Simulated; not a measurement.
# Rb2Au2O4, PBE: a self-consistent calculation at fixed positions

Program: an electronic-structure code (development build), plane waves with its own PAW datasets. The cell matches entry 1510261 of the Crystallography Open Database, at 1.004 times its volume per atom.

## Input

Lengths are in Å, energies in eV and positions fractional. Keys for the starting density, mixing and convergence are left out.

```yaml
crystal:
  lattice:
    - [4.566187, 0.0, 0.0]
    - [2.283093, -6.158344, 0.0]
    - [0.0, 0.0, -5.968086]
  atoms:
    - { symbol: Rb, position: [0.311, 0.378, 0.75] }
    - { symbol: Rb, position: [0.689, 0.622, 0.25] }
    - { symbol: Au, position: [0.0, 0.0, 0.75] }
    - { symbol: Au, position: [0.0, 0.0, 0.25] }
    - { symbol: O, position: [0.118, 0.764, 0.0] }
    - { symbol: O, position: [0.882, 0.236, 0.5] }
    - { symbol: O, position: [0.882, 0.236, 0.0] }
    - { symbol: O, position: [0.118, 0.764, 0.5] }
kpoints:
  mp_grid: { grid: [4, 3, 3], shift: [0.0, 0.5, 0.5] }
magnetization:
  spin_polarized: false
scf:
  occupations: { method: fermi_dirac }
  lower_state_search: "off"
hamiltonian:
  pseudopotentials: { kind: paw }
  xc: pbe
basis:
  ecutwfc: 420
```

## Result

- Free energy: -35099.1784 eV per cell, -4387.3973 eV per atom (its zero depends on the PAW datasets)
- Energy extrapolated to zero smearing: -35099.1779 eV per cell
- Valence electrons: 80
- k-points at the start of the run: 14
- Spin: not polarised

Electrons near each atom are the smooth valence density's integral over a sphere (radii in Å: Rb 1.40, Au 1.40, O 0.95). The spheres may overlap, only waves up to 11 Å⁻¹ are summed, and the values aren't ionic charges.

| Atom | Electrons |
|---|---|
| Rb 1 | 7.50 |
| Rb 2 | 7.50 |
| Au 3 | 17.99 |
| Au 4 | 17.99 |
| O 5 | 5.56 |
| O 6 | 5.56 |
| O 7 | 5.56 |
| O 8 | 5.56 |

Long-wave Fourier components of the smooth valence density, as its integral over the cell times exp(-iG·r), in electrons:

| h k l | d, Å | Re | Im |
|---|---|---|---|
| 0 1 0 | 6.158 | 24.8 | 0.00 |
| 0 1 1 | 4.286 | 8.25 | 0.00 |
| 0 1 -1 | 4.286 | -8.25 | 0.00 |
| 1 0 0 | 4.281 | 40.3 | 0.00 |
| 1 1 0 | 4.281 | 40.3 | 0.00 |
| 1 0 1 | 3.479 | 9.23 | 0.00 |
| 1 0 -1 | 3.479 | -9.23 | 0.00 |
| 1 1 1 | 3.479 | -9.23 | 0.00 |
| 1 1 -1 | 3.479 | 9.23 | 0.00 |
| 0 2 0 | 3.079 | 6.05 | 0.00 |
| 1 2 0 | 3.053 | 20.3 | 0.00 |
| 1 -1 0 | 3.053 | 20.3 | 0.00 |
| 0 0 2 | 2.984 | -13.5 | 0.00 |
| 0 2 1 | 2.736 | -7.35 | 0.00 |

This state isn't known to be the ground state.
